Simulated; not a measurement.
# Rh5Sr2B4, PBE: a self-consistent calculation at fixed positions

Program: an electronic-structure code (development build), plane waves with its own PAW datasets. The cell is strained, with displaced atoms. It was generated, and needn't be a real material.

## Input

Lengths are in Å, energies in eV and positions fractional. Keys for the starting density, mixing and convergence are left out.

```yaml
crystal:
  lattice:
    - [-5.503319, -0.052569, -0.044335]
    - [2.7982, 0.003786, 5.751979]
    - [2.799159, 5.081442, 0.002802]
  atoms:
    - { symbol: Rh, position: [0.255269, 0.490445, 0.499412] }
    - { symbol: Rh, position: [0.747566, 0.488938, 0.515386] }
    - { symbol: Rh, position: [0.000139, 0.011246, 0.496846] }
    - { symbol: Rh, position: [0.508666, 0.997112, 0.49765] }
    - { symbol: Rh, position: [0.525077, 0.00125, 0.025819] }
    - { symbol: Sr, position: [0.150544, 0.288185, 0.011082] }
    - { symbol: Sr, position: [0.883404, 0.718525, 0.043267] }
    - { symbol: B, position: [0.462658, 0.262226, 0.654176] }
    - { symbol: B, position: [0.763754, 0.249472, 0.321643] }
    - { symbol: B, position: [0.531527, 0.726867, 0.314074] }
    - { symbol: B, position: [0.197061, 0.738545, 0.67803] }
kpoints:
  mp_grid: { grid: [4, 3, 4], shift: [0.0, 0.0, 0.0] }
magnetization:
  spin_polarized: false
scf:
  occupations: { method: tetrahedron }
  lower_state_search: "off"
hamiltonian:
  pseudopotentials: { kind: paw }
  xc: pbe
basis:
  ecutwfc: 420
```

## Result

- Free energy: -39731.9545 eV per cell, -3611.9959 eV per atom (its zero depends on the PAW datasets)
- Valence electrons: 117
- k-points at the start of the run: 26
- Spin: not polarised

Electrons near each atom are the smooth valence density's integral over a sphere (radii in Å: Rh 1.40, Sr 1.40, B 1.15). The spheres may overlap, only waves up to 11 Å⁻¹ are summed, and the values aren't ionic charges.

| Atom | Electrons |
|---|---|
| Rh 1 | 16.66 |
| Rh 2 | 16.81 |
| Rh 3 | 16.57 |
| Rh 4 | 16.55 |
| Rh 5 | 16.51 |
| Sr 6 | 8.17 |
| Sr 7 | 8.16 |
| B 8 | 3.13 |
| B 9 | 3.11 |
| B 10 | 2.94 |
| B 11 | 2.80 |

Long-wave Fourier components of the smooth valence density, as its integral over the cell times exp(-iG·r), in electrons:

| h k l | d, Å | Re | Im |
|---|---|---|---|
| 0 1 0 | 5.729 | 10.9 | -2.78 |
| 0 0 1 | 5.054 | -32.9 | -4.20 |
| 1 -1 -1 | 4.500 | -9.75 | -0.69 |
| 1 0 -1 | 4.466 | -6.61 | -0.71 |
| 1 -1 0 | 4.451 | -7.94 | 2.91 |
| 1 0 0 | 4.395 | -8.40 | 1.94 |
| 0 1 -1 | 3.805 | 9.02 | 5.65 |
| 0 1 1 | 3.775 | 11.2 | -0.85 |
| 1 -2 -1 | 3.021 | -15.0 | -3.51 |
| 1 -2 0 | 3.014 | -17.4 | 4.44 |
| 1 1 -1 | 2.990 | -18.8 | -0.29 |
| 1 1 0 | 2.962 | -15.4 | 2.83 |
| 0 2 0 | 2.865 | 38.1 | 1.39 |
| 1 -1 -2 | 2.811 | 1.63 | 1.03 |

This state isn't known to be the ground state.
